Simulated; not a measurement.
# Ca2In4P4, PBE: a self-consistent calculation at fixed positions

Program: an electronic-structure code (development build), plane waves with its own PAW datasets. The cell is strained, with displaced atoms. It was generated, and needn't be a real material.

## Input

Lengths are in Å, energies in eV and positions fractional. Keys for the starting density, mixing and convergence are left out.

```yaml
crystal:
  lattice:
    - [2.000555, 3.472375, 0.009545]
    - [-1.981813, 3.461555, 0.012056]
    - [-0.01087, 0.053978, 17.306994]
  atoms:
    - { symbol: Ca, position: [0.003907, 0.984114, 0.497124] }
    - { symbol: Ca, position: [0.000818, 0.00153, 0.000285] }
    - { symbol: In, position: [0.680622, 0.63779, 0.328976] }
    - { symbol: In, position: [0.332091, 0.346014, 0.828922] }
    - { symbol: In, position: [0.68656, 0.65992, 0.171504] }
    - { symbol: In, position: [0.332345, 0.327818, 0.672087] }
    - { symbol: P, position: [0.338698, 0.339694, 0.39456] }
    - { symbol: P, position: [0.676219, 0.652634, 0.899286] }
    - { symbol: P, position: [0.330775, 0.332211, 0.105808] }
    - { symbol: P, position: [0.656772, 0.665213, 0.600083] }
kpoints:
  mp_grid: { grid: [5, 5, 1], shift: [0.0, 0.5, 0.0] }
magnetization:
  spin_polarized: false
scf:
  occupations: { method: gaussian, width: 0.0164 }
  lower_state_search: "off"
hamiltonian:
  pseudopotentials: { kind: paw }
  xc: pbe
basis:
  ecutwfc: 420
```

## Result

- Free energy: -29053.6832 eV per cell, -2905.3683 eV per atom (its zero depends on the PAW datasets)
- Energy extrapolated to zero smearing: -29053.6832 eV per cell
- Valence electrons: 92
- k-points at the start of the run: 13
- Spin: not polarised

Electrons near each atom are the smooth valence density's integral over a sphere (radii in Å: Ca 1.40, In 1.40, P 1.39). The spheres may overlap, only waves up to 11 Å⁻¹ are summed, and the values aren't ionic charges.

| Atom | Electrons |
|---|---|
| Ca 1 | 8.49 |
| Ca 2 | 8.49 |
| In 3 | 11.58 |
| In 4 | 11.54 |
| In 5 | 11.57 |
| In 6 | 11.52 |
| P 7 | 4.64 |
| P 8 | 4.60 |
| P 9 | 4.62 |
| P 10 | 4.57 |

Long-wave Fourier components of the smooth valence density, as the integral over the cell of the density times exp(-iG·r), in electrons:

| h k l | d, Å | Re | Im |
|---|---|---|---|
| 0 0 1 | 17.307 | 0.02 | -0.43 |
| 0 0 2 | 8.653 | -3.38 | 0.41 |
| 0 0 3 | 5.769 | -0.07 | -0.32 |
| 0 0 4 | 4.327 | -11.4 | 0.59 |
| 1 1 0 | 3.467 | -8.73 | 0.44 |
| 1 0 0 | 3.461 | -7.71 | 0.56 |
| 0 0 5 | 3.461 | -0.07 | 0.24 |
| 0 1 0 | 3.445 | -11.5 | -0.37 |
| 1 1 1 | 3.403 | -21.0 | 0.09 |
| 1 0 1 | 3.396 | 21.8 | -1.15 |
| 1 1 -1 | 3.395 | 20.1 | -0.11 |
| 1 0 -1 | 3.393 | -20.9 | 1.53 |
| 0 1 1 | 3.382 | 19.6 | 0.63 |
| 0 1 -1 | 3.376 | -19.5 | -1.26 |

This state isn't known to be the ground state.
